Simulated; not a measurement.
# Ge2S2Zr2, r2SCAN: a self-consistent calculation at fixed positions

Program: an electronic-structure code (development build), plane waves with its own PAW datasets. The cell is a known structure type with other elements put in, at an estimated volume. It was generated, and needn't be a real material.

## Input

Lengths are in Å, energies in eV and positions fractional. Keys for the starting density, mixing and convergence are left out.

```yaml
crystal:
  lattice:
    - [3.60045, 0.0, 0.0]
    - [0.0, 3.60045, 0.0]
    - [0.0, 0.0, 8.008346]
  atoms:
    - { symbol: Ge, position: [0.0, 0.0, 0.0] }
    - { symbol: Ge, position: [0.5, 0.5, 0.0] }
    - { symbol: S, position: [0.0, 0.5, 0.628] }
    - { symbol: S, position: [0.5, 0.0, 0.372] }
    - { symbol: Zr, position: [0.0, 0.5, 0.249] }
    - { symbol: Zr, position: [0.5, 0.0, 0.751] }
kpoints:
  mp_grid: { grid: [5, 5, 3], shift: [0.5, 0.5, 0.5] }
magnetization:
  spin_polarized: false
scf:
  occupations: { method: fermi_dirac }
  lower_state_search: "off"
hamiltonian:
  pseudopotentials: { kind: paw }
  xc: r2scan
basis:
  ecutwfc: 500
```

## Result

- Free energy: -18814.5373 eV per cell, -3135.7562 eV per atom (its zero depends on the PAW datasets)
- Energy extrapolated to zero smearing: -18814.5112 eV per cell
- Valence electrons: 64
- k-points at the start of the run: 12
- Spin: not polarised

Electrons near each atom are the smooth valence density's integral over a sphere (radii in Å: Ge 1.40, S 1.32, Zr 1.40). The spheres may overlap, only waves up to 11 Å⁻¹ are summed, and the values aren't ionic charges.

| Atom | Electrons |
|---|---|
| Ge 1 | 13.54 |
| Ge 2 | 13.54 |
| S 3 | 5.41 |
| S 4 | 5.41 |
| Zr 5 | 10.08 |
| Zr 6 | 10.08 |

Long-wave Fourier components of the smooth valence density, as its integral over the cell times exp(-iG·r), in electrons:

| h k l | d, Å | Re | Im |
|---|---|---|---|
| 0 0 1 | 8.008 | 19.0 | 0.00 |
| 0 0 2 | 4.004 | 6.50 | 0.00 |
| 0 1 1 | 3.284 | 0.00 | 8.60 |
| 0 1 -1 | 3.284 | 0.00 | -8.60 |
| 1 0 1 | 3.284 | 0.00 | -8.60 |
| 1 0 -1 | 3.284 | 0.00 | 8.60 |
| 0 1 2 | 2.677 | 0.00 | 4.52 |
| 0 1 -2 | 2.677 | 0.00 | -4.52 |
| 1 0 2 | 2.677 | 0.00 | -4.52 |
| 1 0 -2 | 2.677 | 0.00 | 4.52 |
| 0 0 3 | 2.669 | 20.7 | 0.00 |
| 1 1 0 | 2.546 | 4.34 | 0.00 |
| 1 -1 0 | 2.546 | 4.34 | 0.00 |
| 1 1 1 | 2.426 | 19.2 | 0.00 |

This state isn't known to be the ground state.
